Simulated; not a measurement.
# S2CrCu, PBE0: a self-consistent calculation at fixed positions

Program: an electronic-structure code (development build), plane waves with its own PAW datasets. The cell is strained, with displaced atoms. It was generated, and needn't be a real material.

## Input

Lengths are in Å, energies in eV and positions fractional. Keys for the starting density, mixing and convergence are left out.

```yaml
crystal:
  lattice:
    - [1.596843, 2.961891, -0.150043]
    - [-1.8103, 3.08513, -0.118678]
    - [-1.795645, 0.789995, 6.051844]
  atoms:
    - { symbol: S, position: [0.262487, 0.474551, 0.775889] }
    - { symbol: Cr, position: [0.846753, 0.270647, 0.578485], spin: 3.0 }
    - { symbol: S, position: [0.132059, 0.734638, 0.402035] }
    - { symbol: Cu, position: [0.011404, 0.990536, 0.004226], spin: 1.0 }
kpoints:
  mp_grid: { grid: [6, 6, 3], shift: [0, 0, 0] }
magnetization:
  spin_polarized: true
scf:
  occupations: { method: gaussian, width: 0.1006 }
hamiltonian:
  pseudopotentials: { kind: paw }
  xc: pbe0
basis:
  ecutwfc: 420
```

## Result

- Free energy: -11806.8362 eV per cell, -2951.7090 eV per atom (its zero depends on the PAW datasets)
- Energy extrapolated to zero smearing: -11806.8359 eV per cell
- Valence electrons: 45
- k-points at the start of the run: 56
- Spin: collinear
- Total spin moment of the cell: about 3.0 μB

Electrons near each atom are the smooth valence density's integral over a sphere (radii in Å: S 1.32, Cr 1.40, Cu 1.40). The spheres may overlap, only waves up to 11 Å⁻¹ are summed, and the values aren't ionic charges. The spin moments are the program's own, from other spheres that don't overlap.

| Atom | Electrons | Spin moment, μB |
|---|---|---|
| S 1 | 5.81 | -0.04 |
| Cr 2 | 14.10 | 2.54 |
| S 3 | 5.78 | -0.10 |
| Cu 4 | 18.54 | 0.02 |

Long-wave Fourier components of the smooth valence density, as the integral over the cell of the density times exp(-iG·r), in electrons:

| h k l | d, Å | Re | Im |
|---|---|---|---|
| 0 0 1 | 6.061 | 3.47 | 7.38 |
| 0 0 2 | 3.031 | 18.2 | -5.26 |
| 1 1 0 | 3.012 | 23.2 | -1.88 |
| 0 1 1 | 3.002 | 21.8 | 3.47 |
| 0 1 0 | 2.920 | 10.5 | -6.22 |
| 1 0 0 | 2.809 | 20.7 | 2.34 |
| 1 0 -1 | 2.790 | 10.6 | -7.44 |
| 1 1 1 | 2.781 | 8.56 | 5.81 |
| 1 1 -1 | 2.621 | 5.37 | 2.31 |
| 0 1 2 | 2.507 | 5.97 | -3.37 |
| 0 1 -1 | 2.370 | 8.84 | 8.55 |
| 1 0 1 | 2.361 | 5.85 | -4.82 |
| 1 0 -2 | 2.327 | 8.85 | 7.08 |
| 1 1 2 | 2.221 | 10.4 | -8.20 |

This state isn't known to be the ground state. A hybrid can settle in a wrong state on a partly filled d or f shell, so these values are doubtful.
